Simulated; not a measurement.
# Ga16Sc8, PBE: a self-consistent calculation at fixed positions

Program: an electronic-structure code (development build), plane waves with its own PAW datasets. The cell is strained, with displaced atoms. It was generated, and needn't be a real material.

## Input

Lengths are in Å, energies in eV and positions fractional. Keys for the starting density, mixing and convergence are left out.

```yaml
crystal:
  lattice:
    - [-1.980091, 9.735654, 3.851657]
    - [6.062364, -3.22332, 3.860625]
    - [2.014738, 3.245008, -3.833005]
  atoms:
    - { symbol: Ga, position: [0.096068, 0.57934, 0.362296] }
    - { symbol: Ga, position: [0.097935, 0.098559, 0.86171] }
    - { symbol: Ga, position: [0.609035, 0.078264, 0.348466] }
    - { symbol: Ga, position: [0.592813, 0.585779, 0.858101] }
    - { symbol: Ga, position: [0.305669, 0.58529, 0.58125] }
    - { symbol: Ga, position: [0.304038, 0.083497, 0.080007] }
    - { symbol: Ga, position: [0.803607, 0.098467, 0.574431] }
    - { symbol: Ga, position: [0.82024, 0.590544, 0.063529] }
    - { symbol: Ga, position: [0.398617, 0.402471, 0.130443] }
    - { symbol: Ga, position: [0.39961, 0.924094, 0.641873] }
    - { symbol: Ga, position: [0.901893, 0.92888, 0.149642] }
    - { symbol: Ga, position: [0.894322, 0.414634, 0.641408] }
    - { symbol: Ga, position: [0.197794, 0.420618, 0.932028] }
    - { symbol: Ga, position: [0.193188, 0.914308, 0.431058] }
    - { symbol: Ga, position: [0.688529, 0.911602, 0.936462] }
    - { symbol: Ga, position: [0.688821, 0.404602, 0.425604] }
    - { symbol: Sc, position: [0.393247, 0.773087, 0.068048] }
    - { symbol: Sc, position: [0.406327, 0.280697, 0.560928] }
    - { symbol: Sc, position: [0.903517, 0.301839, 0.071741] }
    - { symbol: Sc, position: [0.900532, 0.773935, 0.567201] }
    - { symbol: Sc, position: [0.101412, 0.212786, 0.432306] }
    - { symbol: Sc, position: [0.104915, 0.732448, 0.958061] }
    - { symbol: Sc, position: [0.587697, 0.726369, 0.415376] }
    - { symbol: Sc, position: [0.615727, 0.226238, 0.907237] }
kpoints:
  mp_grid: { grid: [2, 3, 4], shift: [0.0, 0.5, 0.0] }
magnetization:
  spin_polarized: false
scf:
  occupations: { method: fermi_dirac, width: 0.149 }
  lower_state_search: "off"
hamiltonian:
  pseudopotentials: { kind: paw }
  xc: pbe
basis:
  ecutwfc: 420
```

## Result

- Free energy: -77626.7758 eV per cell, -3234.4490 eV per atom (its zero depends on the PAW datasets)
- Energy extrapolated to zero smearing: -77626.3492 eV per cell
- Valence electrons: 296
- k-points at the start of the run: 14
- Spin: not polarised

Electrons near each atom are the smooth valence density's integral over a sphere (radii in Å: Ga 1.40, Sc 1.40). The spheres may overlap, only waves up to 11 Å⁻¹ are summed, and the values aren't ionic charges.

| Atom | Electrons |
|---|---|
| Ga 1 | 12.38 |
| Ga 2 | 12.38 |
| Ga 3 | 12.45 |
| Ga 4 | 12.36 |
| Ga 5 | 12.34 |
| Ga 6 | 12.40 |
| Ga 7 | 12.45 |
| Ga 8 | 12.37 |
| Ga 9 | 12.39 |
| Ga 10 | 12.36 |
| Ga 11 | 12.33 |
| Ga 12 | 12.46 |
| Ga 13 | 12.42 |
| Ga 14 | 12.42 |
| Ga 15 | 12.37 |
| Ga 16 | 12.36 |
| Sc 17 | 9.60 |
| Sc 18 | 9.59 |
| Sc 19 | 9.64 |
| Sc 20 | 9.54 |
| Sc 21 | 9.61 |
| Sc 22 | 9.64 |
| Sc 23 | 9.57 |
| Sc 24 | 9.63 |

Long-wave Fourier components of the smooth valence density, as its integral over the cell times exp(-iG·r), in electrons:

| h k l | d, Å | Re | Im |
|---|---|---|---|
| 1 0 0 | 9.933 | 0.44 | -0.64 |
| 0 1 0 | 7.171 | -0.28 | -2.81 |
| 1 -1 0 | 6.841 | -3.92 | 0.89 |
| 1 1 0 | 5.144 | 1.67 | -0.53 |
| 0 0 1 | 5.106 | 1.38 | -1.77 |
| 2 0 0 | 4.967 | -18.0 | 0.39 |
| 1 -1 1 | 4.953 | 14.0 | 1.28 |
| 1 0 1 | 4.808 | 0.06 | -3.77 |
| 2 -1 0 | 4.792 | -1.98 | -7.72 |
| 0 1 -1 | 4.763 | -4.29 | 5.39 |
| 1 0 -1 | 4.315 | 1.76 | 1.02 |
| 2 -1 1 | 4.162 | -1.60 | 4.49 |
| 1 1 -1 | 3.845 | -27.8 | -2.29 |
| 2 0 1 | 3.822 | -2.65 | -0.90 |

This state isn't known to be the ground state.
